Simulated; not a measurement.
# Er4As8Sm4, a composed functional: a self-consistent calculation at fixed positions

Program: an electronic-structure code (development build), plane waves with its own PAW datasets. The cell is disordered. It was generated, and needn't be a real material.

## Input

Lengths are in Å, energies in eV and positions fractional. Keys for the starting density, mixing and convergence are left out.

```yaml
crystal:
  lattice:
    - [7.241281, -0.317827, 0.308918]
    - [-1.142936, 7.230783, 0.384953]
    - [-0.399142, -0.277456, 7.439904]
  atoms:
    - { symbol: Er, position: [0.473084, 0.36468, 0.39144] }
    - { symbol: Er, position: [0.677458, 0.788408, 0.596471] }
    - { symbol: Er, position: [0.89416, 0.585668, 0.285307] }
    - { symbol: Er, position: [0.454651, 0.093302, 0.740611] }
    - { symbol: As, position: [0.931372, 0.128563, 0.53063] }
    - { symbol: As, position: [0.231579, 0.394961, 0.09398] }
    - { symbol: As, position: [0.223979, 0.359743, 0.685648] }
    - { symbol: As, position: [0.24289, 0.619561, 0.470562] }
    - { symbol: Sm, position: [0.523931, 0.772388, 0.186356] }
    - { symbol: Sm, position: [0.852268, 0.040396, 0.940573] }
    - { symbol: Sm, position: [0.150606, 0.754289, 0.931494] }
    - { symbol: Sm, position: [0.847484, 0.432757, 0.722364] }
    - { symbol: As, position: [0.588818, 0.351744, 0.02875] }
    - { symbol: As, position: [0.116123, 0.89543, 0.499131] }
    - { symbol: As, position: [0.241661, 0.056819, 0.225162] }
    - { symbol: As, position: [0.7224, 0.140655, 0.279857] }
kpoints:
  mp_grid: { grid: [3, 3, 3], shift: [0.0, 0.5, 0.5] }
magnetization:
  spin_polarized: false
scf:
  occupations: { method: fermi_dirac }
  lower_state_search: standard
hamiltonian:
  pseudopotentials: { kind: paw }
  xc: { exchange: r2scan, correlation: pbe }
basis:
  ecutwfc: 500
```

## Result

- Free energy: -120304.0932 eV per cell, -7519.0058 eV per atom (its zero depends on the PAW datasets)
- Energy extrapolated to zero smearing: -120303.1708 eV per cell
- Valence electrons: 272
- k-points at the start of the run: 14
- Spin: not polarised

Electrons near each atom are the smooth valence density's integral over a sphere (radii in Å: Er 1.40, As 1.40, Sm 1.40). The spheres may overlap, only waves up to 11 Å⁻¹ are summed, and the values aren't ionic charges.

| Atom | Electrons |
|---|---|
| Er 1 | 20.19 |
| Er 2 | 20.06 |
| Er 3 | 20.03 |
| Er 4 | 20.06 |
| As 5 | 14.36 |
| As 6 | 14.03 |
| As 7 | 14.17 |
| As 8 | 14.34 |
| Sm 9 | 13.81 |
| Sm 10 | 13.79 |
| Sm 11 | 13.80 |
| Sm 12 | 13.86 |
| As 13 | 14.13 |
| As 14 | 14.35 |
| As 15 | 14.11 |
| As 16 | 14.27 |

Long-wave Fourier components of the smooth valence density, as its integral over the cell times exp(-iG·r), in electrons:

| h k l | d, Å | Re | Im |
|---|---|---|---|
| 0 0 1 | 7.454 | -30.7 | -13.8 |
| 0 1 0 | 7.186 | -1.75 | -15.7 |
| 1 0 0 | 7.113 | -7.43 | -2.60 |
| 1 -1 0 | 5.639 | 1.57 | -10.4 |
| 0 1 1 | 5.233 | 5.71 | 5.62 |
| 1 0 -1 | 5.158 | -4.38 | -7.60 |
| 1 0 1 | 5.134 | -6.03 | 4.00 |
| 0 1 -1 | 5.116 | -4.27 | -26.2 |
| 1 1 0 | 4.622 | -1.00 | 26.9 |
| 1 -1 -1 | 4.544 | -2.90 | 2.05 |
| 1 -1 1 | 4.451 | -25.4 | -11.2 |
| 1 1 1 | 3.948 | 2.58 | -13.9 |
| 1 1 -1 | 3.908 | 2.28 | 20.4 |
| 0 0 2 | 3.727 | -6.35 | -12.3 |

This state isn't known to be the ground state.
